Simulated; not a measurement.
# CdGeAu, PBE0: a self-consistent calculation at fixed positions

Program: an electronic-structure code (development build), plane waves with its own PAW datasets. The cell is a known structure type with other elements put in, then strained and with its atoms displaced. It was generated, and needn't be a real material.

## Input

Lengths are in Å, energies in eV and positions fractional. Keys for the starting density, mixing and convergence are left out.

```yaml
crystal:
  lattice:
    - [-0.024214, 3.02234, 3.025898]
    - [2.957006, -0.008202, 3.009886]
    - [2.978286, 3.027608, -0.029482]
  atoms:
    - { symbol: Cd, position: [0.515252, 0.498922, 0.496375] }
    - { symbol: Ge, position: [0.006673, 0.980603, 0.010831] }
    - { symbol: Au, position: [0.249186, 0.245671, 0.245646] }
kpoints:
  mp_grid: { grid: [3, 3, 3], shift: [0, 0, 0] }
magnetization:
  spin_polarized: false
scf:
  occupations: { method: fermi_dirac }
hamiltonian:
  pseudopotentials: { kind: paw }
  xc: pbe0
basis:
  ecutwfc: 420
```

## Result

The hybrid ran on the mesh above. Its free energy and density were then corrected to a 5×5×5 mesh, by adding the change that a PBE run showed between the two meshes.

- Free energy: -25702.1858 eV per cell, -8567.3953 eV per atom (its zero depends on the PAW datasets)
- Valence electrons: 53
- k-points at the start of the run: 14
- Spin: not polarised

Electrons near each atom are the smooth valence density's integral over a sphere (radii in Å: Cd 1.40, Ge 1.40, Au 1.40). The spheres may overlap, only waves up to 11 Å⁻¹ are summed, and the values aren't ionic charges.

| Atom | Electrons |
|---|---|
| Cd 1 | 19.02 |
| Ge 2 | 13.05 |
| Au 3 | 18.31 |

Long-wave Fourier components of the smooth valence density, as its integral over the cell times exp(-iG·r), in electrons:

| h k l | d, Å | Re | Im |
|---|---|---|---|
| 0 0 1 | 3.501 | -3.95 | -14.3 |
| 1 0 0 | 3.493 | -4.17 | -12.2 |
| 0 1 0 | 3.468 | -3.99 | -11.9 |
| 1 1 1 | 3.456 | -5.02 | 14.2 |
| 1 1 0 | 3.032 | 11.4 | -0.82 |
| 1 0 1 | 3.029 | 11.3 | -2.44 |
| 0 1 1 | 2.979 | 11.4 | 0.28 |
| 0 1 -1 | 2.148 | 25.5 | 1.29 |
| 1 0 -1 | 2.142 | 25.4 | -1.16 |
| 2 1 1 | 2.138 | 25.3 | -1.34 |
| 1 -1 0 | 2.125 | 25.1 | -2.42 |
| 1 1 2 | 2.123 | 25.2 | -0.19 |
| 1 2 1 | 2.109 | 25.0 | 1.08 |
| 1 1 -1 | 1.835 | -1.47 | -4.02 |

This state isn't known to be the ground state.
